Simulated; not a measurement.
# P3Ag3Ge3, PBE: a self-consistent calculation at fixed positions

Program: an electronic-structure code (development build), plane waves with its own PAW datasets. The cell is a known structure type with other elements put in, at an estimated volume. It was generated, and needn't be a real material.

## Input

Lengths are in Å, energies in eV and positions fractional. Keys for the starting density, mixing and convergence are left out.

```yaml
crystal:
  lattice:
    - [6.64889, 0.0, 0.0]
    - [-3.324445, 5.758109, 0.0]
    - [0.0, 0.0, 3.939314]
  atoms:
    - { symbol: P, position: [0.3333, 0.6667, 0.0] }
    - { symbol: P, position: [0.6667, 0.3333, 0.0] }
    - { symbol: Ag, position: [0.2505, 0.0, 0.0] }
    - { symbol: Ag, position: [0.7495, 0.7495, 0.0] }
    - { symbol: Ag, position: [0.0, 0.2505, 0.0] }
    - { symbol: Ge, position: [0.5871, 0.0, 0.5] }
    - { symbol: Ge, position: [0.4129, 0.4129, 0.5] }
    - { symbol: Ge, position: [0.0, 0.5871, 0.5] }
    - { symbol: P, position: [0.0, 0.0, 0.5] }
kpoints:
  mp_grid: { grid: [3, 3, 5], shift: [0.0, 0.0, 0.0] }
magnetization:
  spin_polarized: false
scf:
  occupations: { method: fermi_dirac }
  lower_state_search: "off"
hamiltonian:
  pseudopotentials: { kind: paw }
  xc: pbe
total_charge: 2
basis:
  ecutwfc: 420
```

## Result

- Free energy: -37947.4106 eV per cell, -4216.3790 eV per atom (its zero depends on the PAW datasets)
- Energy extrapolated to zero smearing: -37947.3544 eV per cell
- Valence electrons: 112
- k-points at the start of the run: 12
- Spin: not polarised

Electrons near each atom are the smooth valence density's integral over a sphere (radii in Å: P 1.39, Ag 1.40, Ge 1.40). The spheres may overlap, only waves up to 11 Å⁻¹ are summed, and the values aren't ionic charges.

| Atom | Electrons |
|---|---|
| P 1 | 4.31 |
| P 2 | 4.31 |
| Ag 3 | 18.14 |
| Ag 4 | 18.14 |
| Ag 5 | 18.14 |
| Ge 6 | 12.46 |
| Ge 7 | 12.46 |
| Ge 8 | 12.46 |
| P 9 | 4.46 |

Long-wave Fourier components of the smooth valence density, as its integral over the cell times exp(-iG·r), in electrons:

| h k l | d, Å | Re | Im |
|---|---|---|---|
| 0 1 0 | 5.758 | 7.93 | 0.00 |
| 1 0 0 | 5.758 | 7.93 | 0.00 |
| 1 -1 0 | 5.758 | 7.93 | 0.00 |
| 0 0 1 | 3.939 | 14.2 | 0.00 |
| 1 1 0 | 3.324 | -19.8 | -7.52 |
| 1 -2 0 | 3.324 | -19.8 | -7.52 |
| 2 -1 0 | 3.324 | -19.8 | 7.52 |
| 0 1 1 | 3.251 | 16.2 | 0.00 |
| 0 1 -1 | 3.251 | 16.2 | 0.00 |
| 1 0 1 | 3.251 | 16.2 | 0.00 |
| 1 0 -1 | 3.251 | 16.2 | 0.00 |
| 1 -1 1 | 3.251 | 16.2 | 0.00 |
| 1 -1 -1 | 3.251 | 16.2 | 0.00 |
| 0 2 0 | 2.879 | 5.69 | 0.00 |

This state isn't known to be the ground state.
